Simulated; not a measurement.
# Gd2Mn2Si2, PBE: a self-consistent calculation at fixed positions

Program: an electronic-structure code (development build), plane waves with its own PAW datasets. The cell is strained, with displaced atoms. It was generated, and needn't be a real material.

## Input

Lengths are in Å, energies in eV and positions fractional. Keys for the starting density, mixing and convergence are left out.

```yaml
crystal:
  lattice:
    - [4.001002, -0.033898, 0.055893]
    - [-0.033898, 4.12185, -0.008016]
    - [0.09965, -0.014291, 7.225157]
  atoms:
    - { symbol: Gd, position: [0.204888, 0.252105, 0.595986] }
    - { symbol: Gd, position: [0.729616, 0.803146, 0.341742] }
    - { symbol: Mn, position: [0.778173, 0.227899, 0.996314] }
    - { symbol: Mn, position: [0.232577, 0.769194, 0.05251] }
    - { symbol: Si, position: [0.29592, 0.26339, 0.27623] }
    - { symbol: Si, position: [0.698523, 0.744224, 0.797503] }
kpoints:
  mp_grid: { grid: [5, 5, 3], shift: [0.5, 0.0, 0.0] }
magnetization:
  spin_polarized: false
scf:
  occupations: { method: fermi_dirac }
  lower_state_search: "off"
hamiltonian:
  pseudopotentials: { kind: paw }
  xc: pbe
basis:
  ecutwfc: 420
```

## Result

- Free energy: -27718.6820 eV per cell, -4619.7803 eV per atom (its zero depends on the PAW datasets)
- Energy extrapolated to zero smearing: -27717.8416 eV per cell
- Valence electrons: 74
- k-points at the start of the run: 38
- Spin: not polarised

Electrons near each atom are the smooth valence density's integral over a sphere (radii in Å: Gd 1.40, Mn 1.40, Si 1.40). The spheres may overlap, only waves up to 11 Å⁻¹ are summed, and the values aren't ionic charges.

| Atom | Electrons |
|---|---|
| Gd 1 | 16.06 |
| Gd 2 | 16.04 |
| Mn 3 | 14.28 |
| Mn 4 | 14.34 |
| Si 5 | 3.71 |
| Si 6 | 3.23 |

Long-wave Fourier components of the smooth valence density, as its integral over the cell times exp(-iG·r), in electrons:

| h k l | d, Å | Re | Im |
|---|---|---|---|
| 0 0 1 | 7.223 | 5.59 | -8.72 |
| 0 1 0 | 4.121 | 7.08 | -0.74 |
| 1 0 0 | 3.999 | 4.13 | 0.21 |
| 0 0 2 | 3.611 | 16.9 | -5.09 |
| 0 1 -1 | 3.585 | -16.2 | 7.74 |
| 0 1 1 | 3.574 | 18.0 | 0.20 |
| 1 0 1 | 3.541 | 10.7 | 7.09 |
| 1 0 -1 | 3.458 | -8.17 | 1.41 |
| 1 -1 0 | 2.894 | 1.26 | 8.42 |
| 1 1 0 | 2.847 | -1.17 | -1.10 |
| 0 1 -2 | 2.721 | 11.9 | -11.4 |
| 1 0 2 | 2.718 | -19.3 | -9.63 |
| 0 1 2 | 2.711 | -9.85 | -6.73 |
| 1 -1 1 | 2.708 | -29.5 | -2.77 |

This state isn't known to be the ground state.
